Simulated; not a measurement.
# Zn2V4F8, a composed functional: a self-consistent calculation at fixed positions

Program: an electronic-structure code (development build), plane waves with its own PAW datasets. The cell is a known structure type with other elements put in, then strained and with its atoms displaced. It was generated, and needn't be a real material.

## Input

Lengths are in Å, energies in eV and positions fractional. Keys for the starting density, mixing and convergence are left out.

```yaml
crystal:
  lattice:
    - [0.015824, 4.811211, 4.646212]
    - [4.471249, 0.130261, 4.531775]
    - [4.490581, 4.716106, 0.110929]
  atoms:
    - { symbol: Zn, position: [0.00229, 0.95132, 0.067368] }
    - { symbol: Zn, position: [0.238607, 0.266476, 0.270339] }
    - { symbol: V, position: [0.633917, 0.621935, 0.615622] }
    - { symbol: V, position: [0.110521, 0.598652, 0.616989] }
    - { symbol: V, position: [0.641064, 0.584653, 0.115512] }
    - { symbol: V, position: [0.680536, 0.088673, 0.624615] }
    - { symbol: F, position: [0.384629, 0.392334, 0.373231] }
    - { symbol: F, position: [0.397283, 0.865116, 0.8475] }
    - { symbol: F, position: [0.366424, 0.40922, 0.870934] }
    - { symbol: F, position: [0.886018, 0.366242, 0.889885] }
    - { symbol: F, position: [0.839547, 0.39505, 0.370644] }
    - { symbol: F, position: [0.873403, 0.848631, 0.870309] }
    - { symbol: F, position: [0.371236, 0.850257, 0.347326] }
    - { symbol: F, position: [0.862767, 0.897665, 0.367683] }
kpoints:
  mp_grid: { grid: [4, 4, 4], shift: [0.5, 0.0, 0.0] }
magnetization:
  spin_polarized: false
scf:
  occupations: { method: gaussian, width: 0.0426 }
  lower_state_search: "off"
hamiltonian:
  pseudopotentials: { kind: paw }
  xc:
    exchange: { pbe: { weight: 1.0, kappa: 1.182, mu: 0.1889 } }
    correlation: pbe
basis:
  ecutwfc: 420
```

## Result

- Free energy: -24680.4245 eV per cell, -1762.8875 eV per atom (its zero depends on the PAW datasets)
- Energy extrapolated to zero smearing: -24680.4165 eV per cell
- Valence electrons: 132
- k-points at the start of the run: 32
- Spin: not polarised

Electrons near each atom are the smooth valence density's integral over a sphere (radii in Å: Zn 1.40, V 1.40, F 0.96). The spheres may overlap, only waves up to 11 Å⁻¹ are summed, and the values aren't ionic charges.

| Atom | Electrons |
|---|---|
| Zn 1 | 12.39 |
| Zn 2 | 11.18 |
| V 3 | 11.88 |
| V 4 | 11.98 |
| V 5 | 12.14 |
| V 6 | 12.01 |
| F 7 | 6.74 |
| F 8 | 6.68 |
| F 9 | 6.68 |
| F 10 | 6.73 |
| F 11 | 6.73 |
| F 12 | 6.69 |
| F 13 | 6.67 |
| F 14 | 6.91 |

Long-wave Fourier components of the smooth valence density, as its integral over the cell times exp(-iG·r), in electrons:

| h k l | d, Å | Re | Im |
|---|---|---|---|
| 1 1 1 | 5.367 | -2.98 | -12.5 |
| 1 0 0 | 5.343 | -0.93 | 10.5 |
| 0 0 1 | 5.201 | -7.08 | -0.05 |
| 0 1 0 | 5.172 | -10.9 | 9.34 |
| 1 0 1 | 4.694 | -2.84 | -3.09 |
| 1 1 0 | 4.529 | 1.81 | 2.69 |
| 0 1 1 | 4.473 | -3.83 | 0.81 |
| 2 1 1 | 3.342 | 17.6 | -8.99 |
| 1 1 2 | 3.251 | 14.8 | -3.98 |
| 1 -1 0 | 3.226 | 17.9 | 3.17 |
| 1 0 -1 | 3.184 | 16.2 | 1.23 |
| 0 1 -1 | 3.183 | 15.6 | 3.30 |
| 1 2 1 | 3.181 | 15.8 | 0.84 |
| 2 1 2 | 2.853 | 27.1 | -21.6 |

This state isn't known to be the ground state.
